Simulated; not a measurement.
# O9Bi2Ta2Ba, PBE: a self-consistent calculation at fixed positions

Program: an electronic-structure code (development build), plane waves with its own PAW datasets. The cell is a crystal's, with a point defect. It was generated, and needn't be a real material.

## Input

Lengths are in Å, energies in eV and positions fractional. Keys for the starting density, mixing and convergence are left out.

```yaml
crystal:
  lattice:
    - [-0.057347, 3.971636, -0.070011]
    - [4.093393, -0.057347, -0.121476]
    - [2.413816, 2.185254, -13.166431]
  atoms:
    - { symbol: O, position: [0.377178, 0.341456, 0.314099] }
    - { symbol: O, position: [0.689147, 0.655316, 0.677921] }
    - { symbol: Bi, position: [0.991881, 0.979211, 0.003691] }
    - { symbol: Ta, position: [0.422099, 0.382212, 0.179774] }
    - { symbol: Ta, position: [0.594162, 0.57103, 0.824438] }
    - { symbol: O, position: [0.483954, 0.483237, 0.993474] }
    - { symbol: O, position: [0.773524, 0.243682, 0.489434] }
    - { symbol: O, position: [0.273012, 0.72679, 0.502792] }
    - { symbol: O, position: [0.920691, 0.414555, 0.156424] }
    - { symbol: O, position: [0.421819, 0.916175, 0.143974] }
    - { symbol: O, position: [0.059362, 0.551498, 0.84303] }
    - { symbol: O, position: [0.571909, 0.068455, 0.845344] }
    - { symbol: Ba, position: [0.221423, 0.21625, 0.592574] }
    - { symbol: Bi, position: [0.800584, 0.781559, 0.407795] }
kpoints:
  mp_grid: { grid: [5, 5, 2], shift: [0.5, 0.5, 0.0] }
magnetization:
  spin_polarized: false
scf:
  occupations: { method: fermi_dirac }
  lower_state_search: "off"
hamiltonian:
  pseudopotentials: { kind: paw }
  xc: pbe
total_charge: 2
basis:
  ecutwfc: 420
```

## Result

- Free energy: -55738.2096 eV per cell, -3981.3007 eV per atom (its zero depends on the PAW datasets)
- Energy extrapolated to zero smearing: -55738.0424 eV per cell
- Valence electrons: 118
- k-points at the start of the run: 26
- Spin: not polarised

Electrons near each atom are the smooth valence density's integral over a sphere (radii in Å: O 0.95, Bi 1.40, Ta 1.40, Ba 1.40). The spheres may overlap, only waves up to 11 Å⁻¹ are summed, and the values aren't ionic charges.

| Atom | Electrons |
|---|---|
| O 1 | 5.68 |
| O 2 | 5.54 |
| Bi 3 | 12.20 |
| Ta 4 | 11.75 |
| Ta 5 | 11.56 |
| O 6 | 5.51 |
| O 7 | 5.56 |
| O 8 | 5.58 |
| O 9 | 5.70 |
| O 10 | 5.63 |
| O 11 | 5.70 |
| O 12 | 5.63 |
| Ba 13 | 7.51 |
| Bi 14 | 12.47 |

Long-wave Fourier components of the smooth valence density, as its integral over the cell times exp(-iG·r), in electrons:

| h k l | d, Å | Re | Im |
|---|---|---|---|
| 0 0 1 | 13.047 | 8.07 | -3.09 |
| 0 0 2 | 6.523 | 9.08 | 4.60 |
| 0 0 3 | 4.349 | -19.4 | -5.07 |
| 0 1 1 | 4.075 | -8.88 | -6.22 |
| 0 1 0 | 4.000 | -12.3 | 2.54 |
| 1 0 1 | 3.945 | -9.78 | -3.20 |
| 1 0 0 | 3.902 | -10.8 | 6.47 |
| 0 1 2 | 3.788 | 5.51 | 3.36 |
| 1 0 2 | 3.661 | 2.99 | 0.96 |
| 0 1 -1 | 3.615 | 7.10 | -2.10 |
| 1 0 -1 | 3.562 | 4.02 | -4.09 |
| 0 1 3 | 3.317 | 27.3 | 0.31 |
| 0 0 4 | 3.262 | -5.29 | 3.15 |
| 1 0 3 | 3.216 | 26.1 | -3.10 |

This state isn't known to be the ground state.
